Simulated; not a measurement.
# HgC4F6Ru2SrPd2, a composed functional: a self-consistent calculation at fixed positions

Program: an electronic-structure code (development build), plane waves with its own PAW datasets. The cell is a stack of two films. It was generated, and needn't be a real material.

## Input

Lengths are in Å, energies in eV and positions fractional. Keys for the starting density, mixing and convergence are left out.

```yaml
crystal:
  lattice:
    - [4.640446, 0.004463, -0.001267]
    - [2.142932, 5.723017, -0.004487]
    - [-0.002628, -0.006571, 9.636459]
  atoms:
    - { symbol: Hg, position: [0.317896, 0.867276, 0.126757] }
    - { symbol: C, position: [0.182719, 0.622339, 0.21432] }
    - { symbol: C, position: [0.425196, 0.112529, 0.054523] }
    - { symbol: F, position: [0.922483, 0.613233, 0.142956] }
    - { symbol: F, position: [0.665949, 0.14453, 0.138764] }
    - { symbol: C, position: [0.265293, 0.517713, 0.329454] }
    - { symbol: C, position: [0.867345, 0.872314, 0.557983] }
    - { symbol: F, position: [0.20196, 0.313982, 0.381316] }
    - { symbol: F, position: [0.936671, 0.067278, 0.504208] }
    - { symbol: F, position: [0.549485, 0.468735, 0.425661] }
    - { symbol: F, position: [0.608604, 0.889116, 0.473793] }
    - { symbol: Ru, position: [0.710592, 0.438627, 0.87489] }
    - { symbol: Ru, position: [0.889815, 0.0435, 0.975481] }
    - { symbol: Sr, position: [0.344435, 0.09666, 0.747157] }
    - { symbol: Pd, position: [0.68666, 0.49136, 0.63736] }
    - { symbol: Pd, position: [0.101177, 0.685931, 0.828584] }
kpoints:
  mp_grid: { grid: [4, 3, 2], shift: [0.0, 0.5, 0.5] }
magnetization:
  spin_polarized: false
scf:
  occupations: { method: cold, width: 0.0865 }
  lower_state_search: "off"
hamiltonian:
  pseudopotentials: { kind: paw }
  xc: { exchange: r2scan, correlation: pbesol }
basis:
  ecutwfc: 500
```

## Result

- Free energy: -49044.1498 eV per cell, -3065.2594 eV per atom (its zero depends on the PAW datasets)
- Energy extrapolated to zero smearing: -49044.1479 eV per cell
- Valence electrons: 156
- k-points at the start of the run: 12
- Spin: not polarised

Electrons near each atom are the smooth valence density's integral over a sphere (radii in Å: Hg 1.40, C 1.06, F 0.96, Ru 1.40, Sr 1.40, Pd 1.40). The spheres may overlap, only waves up to 11 Å⁻¹ are summed, and the values aren't ionic charges.

| Atom | Electrons |
|---|---|
| Hg 1 | 19.28 |
| C 2 | 4.78 |
| C 3 | 4.12 |
| F 4 | 6.81 |
| F 5 | 6.90 |
| C 6 | 4.51 |
| C 7 | 4.06 |
| F 8 | 6.76 |
| F 9 | 6.79 |
| F 10 | 6.73 |
| F 11 | 6.80 |
| Ru 12 | 15.06 |
| Ru 13 | 15.61 |
| Sr 14 | 8.01 |
| Pd 15 | 17.30 |
| Pd 16 | 17.21 |

Long-wave Fourier components of the smooth valence density, as its integral over the cell times exp(-iG·r), in electrons:

| h k l | d, Å | Re | Im |
|---|---|---|---|
| 0 0 1 | 9.636 | 18.9 | 10.7 |
| 0 1 0 | 5.721 | -3.49 | 9.46 |
| 0 1 -1 | 4.922 | 14.5 | 24.4 |
| 0 1 1 | 4.916 | 17.7 | -7.65 |
| 0 0 2 | 4.818 | 8.52 | -3.88 |
| 1 0 0 | 4.344 | 1.96 | 10.5 |
| 1 1 0 | 4.254 | 23.0 | -4.52 |
| 1 0 -1 | 3.960 | 30.8 | -14.3 |
| 1 0 1 | 3.960 | -7.20 | 0.14 |
| 1 1 -1 | 3.893 | 6.11 | -3.83 |
| 1 1 1 | 3.890 | 16.7 | 14.2 |
| 0 1 -2 | 3.688 | 13.2 | 8.25 |
| 0 1 2 | 3.683 | 32.7 | -25.1 |
| 1 0 -2 | 3.227 | -2.85 | 9.01 |

This state isn't known to be the ground state.
